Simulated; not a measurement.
# V4Se10Ni2, a composed functional +U: a self-consistent calculation at fixed positions

Program: an electronic-structure code (development build), plane waves with its own PAW datasets. The cell is a slab in vacuum. It was generated, and needn't be a real material.

## Input

Lengths are in Å, energies in eV and positions fractional. Keys for the starting density, mixing and convergence are left out.

```yaml
crystal:
  lattice:
    - [3.369042, 0.0, 0.0]
    - [2.011566, 16.373949, 0.0]
    - [0.0, 0.0, 14.205858]
  atoms:
    - { symbol: V, position: [0.712355, 0.105492, 0.00096] }
    - { symbol: V, position: [0.455822, 0.653865, 0.144354] }
    - { symbol: V, position: [0.336902, 0.902793, 0.036741] }
    - { symbol: V, position: [0.03338, 0.486223, 0.292981] }
    - { symbol: Se, position: [0.167767, 0.339962, 0.253763] }
    - { symbol: Se, position: [0.378726, 0.817977, 0.173674] }
    - { symbol: Se, position: [0.688588, 0.165224, 0.309028] }
    - { symbol: Se, position: [0.948441, 0.648402, 0.288707] }
    - { symbol: Se, position: [0.778848, 0.986349, 0.114212] }
    - { symbol: Se, position: [0.533774, 0.508004, 0.162329] }
    - { symbol: Se, position: [0.210896, 0.165642, 0.106506] }
    - { symbol: Se, position: [0.971038, 0.651041, 0.013156] }
    - { symbol: Se, position: [0.279959, 0.981789, 0.348601] }
    - { symbol: Se, position: [0.095721, 0.366941, 0.017739] }
    - { symbol: Ni, position: [0.601161, 0.371439, 0.35079] }
    - { symbol: Ni, position: [0.873036, 0.779141, 0.078408] }
kpoints:
  mp_grid: { grid: [5, 2, 1], shift: [0.5, 0.5, 0.0] }
magnetization:
  spin_polarized: false
scf:
  occupations: { method: fermi_dirac, width: 0.1352 }
  lower_state_search: "off"
hamiltonian:
  pseudopotentials: { kind: paw }
  xc: { exchange: { b88: 0.39, rpbe: 0.61 }, correlation: vwn5 }
  hubbard:
    projectors: all-electron-ortho-atomic
    sites:
      - { species: Ni, l: d, u_eff: 2.89 }
      - { species: V, l: d, u_eff: 1.89 }
basis:
  ecutwfc: 420
```

## Result

- Free energy: -78665.1584 eV per cell, -4916.5724 eV per atom (its zero depends on the PAW datasets)
- Energy extrapolated to zero smearing: -78664.5508 eV per cell
- Valence electrons: 248
- k-points at the start of the run: 5
- Spin: not polarised

Electrons near each atom are the smooth valence density's integral over a sphere (radii in Å: V 1.40, Se 1.40, Ni 1.38). The spheres may overlap, only waves up to 11 Å⁻¹ are summed, and the values aren't ionic charges.

| Atom | Electrons |
|---|---|
| V 1 | 11.92 |
| V 2 | 12.16 |
| V 3 | 12.10 |
| V 4 | 12.05 |
| Se 5 | 15.17 |
| Se 6 | 15.26 |
| Se 7 | 14.55 |
| Se 8 | 14.99 |
| Se 9 | 15.11 |
| Se 10 | 15.09 |
| Se 11 | 14.95 |
| Se 12 | 15.08 |
| Se 13 | 14.54 |
| Se 14 | 14.56 |
| Ni 15 | 17.74 |
| Ni 16 | 18.06 |

Eigenvalues of the Hubbard occupation matrices (for one spin):

- V 1 3d: 0.13 0.25 0.34 0.53 0.67
- V 2 3d: 0.19 0.23 0.43 0.48 0.59
- V 3 3d: 0.20 0.26 0.41 0.49 0.58
- V 4 3d: 0.17 0.25 0.38 0.52 0.57
- Ni 15 3d: 0.79 0.88 0.91 0.96 0.97
- Ni 16 3d: 0.83 0.88 0.89 0.92 0.96

Long-wave Fourier components of the smooth valence density, as its integral over the cell times exp(-iG·r), in electrons:

| h k l | d, Å | Re | Im |
|---|---|---|---|
| 0 1 0 | 16.374 | -8.00 | 5.05 |
| 0 0 1 | 14.206 | 86.3 | -156 |
| 0 1 1 | 10.730 | 12.4 | 43.2 |
| 0 1 -1 | 10.730 | 12.3 | 13.2 |
| 0 2 0 | 8.187 | 0.51 | 3.32 |
| 0 0 2 | 7.103 | -10.5 | -37.3 |
| 0 2 1 | 7.093 | -9.37 | -13.7 |
| 0 2 -1 | 7.093 | -20.0 | -6.12 |
| 0 1 2 | 6.516 | 68.6 | -2.13 |
| 0 1 -2 | 6.516 | -11.5 | 24.6 |
| 0 3 0 | 5.458 | 19.9 | -19.9 |
| 0 2 2 | 5.365 | -14.6 | 12.3 |
| 0 2 -2 | 5.365 | 0.48 | -17.2 |
| 0 3 1 | 5.095 | -15.6 | -15.8 |

This state isn't known to be the ground state.
